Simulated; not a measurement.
# NdAg3, a composed functional: a self-consistent calculation at fixed positions

Program: an electronic-structure code (development build), plane waves with its own PAW datasets. The cell is a known structure type with other elements put in, at an estimated volume. It was generated, and needn't be a real material.

## Input

Lengths are in Å, energies in eV and positions fractional. Keys for the starting density, mixing and convergence are left out.

```yaml
crystal:
  lattice:
    - [4.301527, 0.0, 0.0]
    - [0.0, 4.301527, 0.0]
    - [0.0, 0.0, 4.301527]
  atoms:
    - { symbol: Nd, position: [0.0, 0.0, 0.0] }
    - { symbol: Ag, position: [0.0, 0.5, 0.5] }
    - { symbol: Ag, position: [0.5, 0.0, 0.5] }
    - { symbol: Ag, position: [0.5, 0.5, 0.0] }
kpoints:
  mp_grid: { grid: [3, 3, 3], shift: [0, 0, 0] }
magnetization:
  spin_polarized: false
scf:
  occupations: { method: fermi_dirac }
hamiltonian:
  pseudopotentials: { kind: paw }
  xc:
    exchange: hjs_pbesol
    correlation: pbesol
    exx: { coeff: 0.274, omega: 0.168 }
basis:
  ecutwfc: 420
```

## Result

The hybrid ran on the mesh above. Its free energy and density were then corrected to a 4×4×4 mesh, by adding the change that a PBEsol run showed between the two meshes.

- Free energy: -29901.0496 eV per cell, -7475.2624 eV per atom (its zero depends on the PAW datasets)
- Valence electrons: 71
- Spin: not polarised

Electrons near each atom are the smooth valence density's integral over a sphere (radii in Å: Nd 1.40, Ag 1.40). The spheres may overlap, only waves up to 11 Å⁻¹ are summed, and the values aren't ionic charges.

| Atom | Electrons |
|---|---|
| Nd 1 | 11.55 |
| Ag 2 | 18.17 |
| Ag 3 | 18.17 |
| Ag 4 | 18.17 |

Long-wave Fourier components of the smooth valence density, as its integral over the cell times exp(-iG·r), in electrons:

| h k l | d, Å | Re | Im |
|---|---|---|---|
| 0 0 1 | 4.301 | -6.21 | 0.00 |
| 0 1 0 | 4.301 | -6.23 | 0.00 |
| 1 0 0 | 4.301 | -6.22 | 0.00 |
| 0 1 1 | 3.042 | -6.12 | 0.00 |
| 0 1 -1 | 3.042 | -6.12 | 0.00 |
| 1 0 1 | 3.042 | -6.09 | 0.00 |
| 1 0 -1 | 3.042 | -6.10 | 0.00 |
| 1 1 0 | 3.042 | -6.11 | 0.00 |
| 1 -1 0 | 3.042 | -6.11 | 0.00 |
| 1 1 1 | 2.483 | 37.2 | 0.00 |
| 1 1 -1 | 2.483 | 37.2 | 0.00 |
| 1 -1 1 | 2.483 | 37.2 | 0.00 |
| 1 -1 -1 | 2.483 | 37.2 | 0.00 |
| 0 0 2 | 2.151 | 31.3 | 0.00 |

This state isn't known to be the ground state.
